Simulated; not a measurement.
# Mn2Ti2O6, PBE +U: a self-consistent calculation at fixed positions

Program: an electronic-structure code (development build), plane waves with its own PAW datasets. The cell is strained, with displaced atoms. It was generated, and needn't be a real material.

## Input

Lengths are in Å, energies in eV and positions fractional. Keys for the starting density, mixing and convergence are left out.

```yaml
crystal:
  lattice:
    - [2.589061, 4.481716, 0.029044]
    - [-2.487103, 4.422851, 0.068027]
    - [-2.555291, 1.50383, 4.471433]
  atoms:
    - { symbol: Mn, position: [0.254983, 0.437293, 0.818883], spin: 4.5 }
    - { symbol: Mn, position: [0.737586, 0.452566, 0.29475], spin: -4.5 }
    - { symbol: Ti, position: [0.954277, 0.037218, 0.992493], spin: 1.0 }
    - { symbol: Ti, position: [0.507759, 0.992629, 0.476722], spin: -1.0 }
    - { symbol: O, position: [0.15864, 0.152257, 0.212782], spin: 0.0 }
    - { symbol: O, position: [0.735417, 0.917747, 0.198179], spin: 0.0 }
    - { symbol: O, position: [0.330324, 0.543029, 0.198895], spin: 0.0 }
    - { symbol: O, position: [0.186765, 0.182994, 0.682152], spin: 0.0 }
    - { symbol: O, position: [0.851644, 0.915141, 0.731164], spin: 0.0 }
    - { symbol: O, position: [0.608348, 0.510149, 0.698942], spin: 0.0 }
kpoints:
  mp_grid: { grid: [4, 5, 4], shift: [0.0, 0.5, 0.0] }
magnetization:
  spin_polarized: true
scf:
  occupations: { method: fermi_dirac, width: 0.03 }
hamiltonian:
  pseudopotentials: { kind: paw }
  xc: pbe
  hubbard:
    projectors: all-electron-ortho-atomic
    sites:
      - { species: Mn, l: d, u_eff: 4.99 }
      - { species: Ti, l: d, u_eff: 3.78 }
basis:
  ecutwfc: 420
```

## Result

- Free energy: -16199.7944 eV per cell, -1619.9794 eV per atom (its zero depends on the PAW datasets)
- Energy extrapolated to zero smearing: -16199.7944 eV per cell
- Valence electrons: 90
- k-points at the start of the run: 42
- Spin: collinear
- Total spin moment of the cell: about 0.0 μB

Electrons near each atom are the smooth valence density's integral over a sphere (radii in Å: Mn 1.40, Ti 1.40, O 0.95). The spheres may overlap, only waves up to 11 Å⁻¹ are summed, and the values aren't ionic charges. The spin moments are the program's own, from other spheres that don't overlap.

| Atom | Electrons | Spin moment, μB |
|---|---|---|
| Mn 1 | 14.54 | 3.91 |
| Mn 2 | 14.30 | -3.93 |
| Ti 3 | 12.60 | -0.01 |
| Ti 4 | 12.02 | 0.04 |
| O 5 | 5.84 | 0.01 |
| O 6 | 5.91 | 0.01 |
| O 7 | 5.82 | 0.00 |
| O 8 | 5.76 | 0.00 |
| O 9 | 5.79 | -0.01 |
| O 10 | 5.86 | -0.01 |

Long-wave Fourier components of the smooth valence density, as its integral over the cell times exp(-iG·r), in electrons:

| h k l | d, Å | Re | Im |
|---|---|---|---|
| 0 0 1 | 4.435 | 1.93 | -1.54 |
| 1 0 0 | 4.220 | -0.72 | 1.63 |
| 1 1 0 | 4.193 | -0.32 | 1.59 |
| 0 1 1 | 4.178 | 1.18 | -2.34 |
| 1 1 1 | 3.738 | -2.16 | 7.23 |
| 1 0 -1 | 3.705 | 0.89 | -9.63 |
| 0 1 0 | 3.609 | -1.62 | -11.2 |
| 0 1 2 | 2.677 | 25.5 | -5.43 |
| 1 0 1 | 2.661 | 25.0 | -2.82 |
| 1 1 -1 | 2.636 | 23.3 | 12.8 |
| 2 1 0 | 2.588 | 16.1 | 9.90 |
| 1 -1 -1 | 2.537 | 20.9 | 0.86 |
| 1 2 1 | 2.536 | 20.3 | 7.48 |
| 1 1 2 | 2.306 | -3.17 | -0.57 |

This state isn't known to be the ground state.
